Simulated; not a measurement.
# Se4Ru2B4, r2SCANh: a self-consistent calculation at fixed positions

Program: an electronic-structure code (development build), plane waves with its own PAW datasets. The cell is a known structure type with other elements put in, at an estimated volume. It was generated, and needn't be a real material.

## Input

Lengths are in Å, energies in eV and positions fractional. Keys for the starting density, mixing and convergence are left out.

```yaml
crystal:
  lattice:
    - [6.542167, 0.0, 0.0]
    - [0.0, 6.542167, 0.0]
    - [0.0, 0.0, 3.537296]
  atoms:
    - { symbol: Se, position: [0.18, 0.68, 0.5] }
    - { symbol: Se, position: [0.32, 0.18, 0.5] }
    - { symbol: Se, position: [0.82, 0.32, 0.5] }
    - { symbol: Se, position: [0.68, 0.82, 0.5] }
    - { symbol: Ru, position: [0.0, 0.0, 0.0] }
    - { symbol: Ru, position: [0.5, 0.5, 0.0] }
    - { symbol: B, position: [0.389, 0.889, 0.0] }
    - { symbol: B, position: [0.111, 0.389, 0.0] }
    - { symbol: B, position: [0.611, 0.111, 0.0] }
    - { symbol: B, position: [0.889, 0.611, 0.0] }
kpoints:
  mp_grid: { grid: [2, 2, 3], shift: [0, 0, 0] }
magnetization:
  spin_polarized: false
scf:
  occupations: { method: fermi_dirac }
hamiltonian:
  pseudopotentials: { kind: paw }
  xc: r2scanh
basis:
  ecutwfc: 500
```

## Result

The hybrid ran on the mesh above. Its free energy and density were then corrected to a 3×3×5 mesh, by adding the change that an r2SCAN run showed between the two meshes.

- Free energy: -34303.7664 eV per cell, -3430.3766 eV per atom (its zero depends on the PAW datasets)
- Valence electrons: 108
- k-points at the start of the run: 6
- Spin: not polarised

Electrons near each atom are the smooth valence density's integral over a sphere (radii in Å: Se 1.40, Ru 1.40, B 1.15). The spheres may overlap, only waves up to 11 Å⁻¹ are summed, and the values aren't ionic charges.

| Atom | Electrons |
|---|---|
| Se 1 | 14.84 |
| Se 2 | 14.84 |
| Se 3 | 14.84 |
| Se 4 | 14.84 |
| Ru 5 | 14.78 |
| Ru 6 | 14.78 |
| B 7 | 2.27 |
| B 8 | 2.27 |
| B 9 | 2.27 |
| B 10 | 2.27 |

Long-wave Fourier components of the smooth valence density, as its integral over the cell times exp(-iG·r), in electrons:

| h k l | d, Å | Re | Im |
|---|---|---|---|
| 1 1 0 | 4.626 | 11.0 | 0.00 |
| 1 -1 0 | 4.626 | 11.0 | 0.00 |
| 0 0 1 | 3.537 | -19.2 | 0.00 |
| 0 2 0 | 3.271 | -7.26 | 0.00 |
| 2 0 0 | 3.271 | -7.26 | 0.00 |
| 1 2 0 | 2.926 | -26.7 | 0.00 |
| 1 -2 0 | 2.926 | 26.7 | 0.00 |
| 2 1 0 | 2.926 | 26.7 | 0.00 |
| 2 -1 0 | 2.926 | -26.7 | 0.00 |
| 1 1 1 | 2.810 | 23.0 | 0.00 |
| 1 1 -1 | 2.810 | 23.0 | 0.00 |
| 1 -1 1 | 2.810 | 23.0 | 0.00 |
| 1 -1 -1 | 2.810 | 23.0 | 0.00 |
| 0 2 1 | 2.402 | 39.1 | 0.00 |

This state isn't known to be the ground state.
